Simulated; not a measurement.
# Rh2Si2Gd2, PBE: a self-consistent calculation at fixed positions

Program: an electronic-structure code (development build), plane waves with its own PAW datasets. The cell is a known structure type with other elements put in, then strained and with its atoms displaced. It was generated, and needn't be a real material.

## Input

Lengths are in Å, energies in eV and positions fractional. Keys for the starting density, mixing and convergence are left out.

```yaml
crystal:
  lattice:
    - [4.245059, -0.076444, -0.033901]
    - [-0.076444, 3.844096, -0.126017]
    - [-0.053504, -0.198885, 6.499779]
  atoms:
    - { symbol: Rh, position: [0.74529, 0.215557, 0.986435] }
    - { symbol: Rh, position: [0.308938, 0.761143, 0.000576] }
    - { symbol: Si, position: [0.229007, 0.236285, 0.195002] }
    - { symbol: Si, position: [0.759322, 0.739874, 0.865612] }
    - { symbol: Gd, position: [0.246011, 0.284339, 0.694759] }
    - { symbol: Gd, position: [0.741723, 0.689197, 0.305524] }
kpoints:
  mp_grid: { grid: [4, 5, 3], shift: [0.0, 0.5, 0.5] }
magnetization:
  spin_polarized: false
scf:
  occupations: { method: fermi_dirac }
  lower_state_search: "off"
hamiltonian:
  pseudopotentials: { kind: paw }
  xc: pbe
basis:
  ecutwfc: 420
```

## Result

- Free energy: -32728.9448 eV per cell, -5454.8241 eV per atom (its zero depends on the PAW datasets)
- Energy extrapolated to zero smearing: -32728.1424 eV per cell
- Valence electrons: 78
- k-points at the start of the run: 31
- Spin: not polarised

Electrons near each atom are the smooth valence density's integral over a sphere (radii in Å: Rh 1.40, Si 1.40, Gd 1.40). The spheres may overlap, only waves up to 11 Å⁻¹ are summed, and the values aren't ionic charges.

| Atom | Electrons |
|---|---|
| Rh 1 | 17.24 |
| Rh 2 | 17.14 |
| Si 3 | 3.97 |
| Si 4 | 5.25 |
| Gd 5 | 16.06 |
| Gd 6 | 16.10 |

Long-wave Fourier components of the smooth valence density, as its integral over the cell times exp(-iG·r), in electrons:

| h k l | d, Å | Re | Im |
|---|---|---|---|
| 0 0 1 | 6.489 | 23.0 | 0.64 |
| 1 0 0 | 4.242 | -5.19 | 0.91 |
| 0 1 0 | 3.836 | -3.76 | -0.37 |
| 1 0 -1 | 3.580 | -23.4 | 0.63 |
| 1 0 1 | 3.522 | 14.1 | 2.06 |
| 0 1 -1 | 3.399 | -13.6 | -0.78 |
| 0 0 2 | 3.244 | 3.92 | 2.47 |
| 0 1 1 | 3.214 | 24.2 | 2.64 |
| 1 -1 0 | 2.902 | 1.42 | 4.16 |
| 1 1 0 | 2.792 | -1.53 | -4.33 |
| 1 -1 1 | 2.685 | -29.3 | 4.28 |
| 1 1 -1 | 2.621 | 28.7 | -1.30 |
| 1 -1 -1 | 2.614 | -18.7 | 5.49 |
| 1 0 -2 | 2.600 | 10.9 | 1.46 |

This state isn't known to be the ground state.
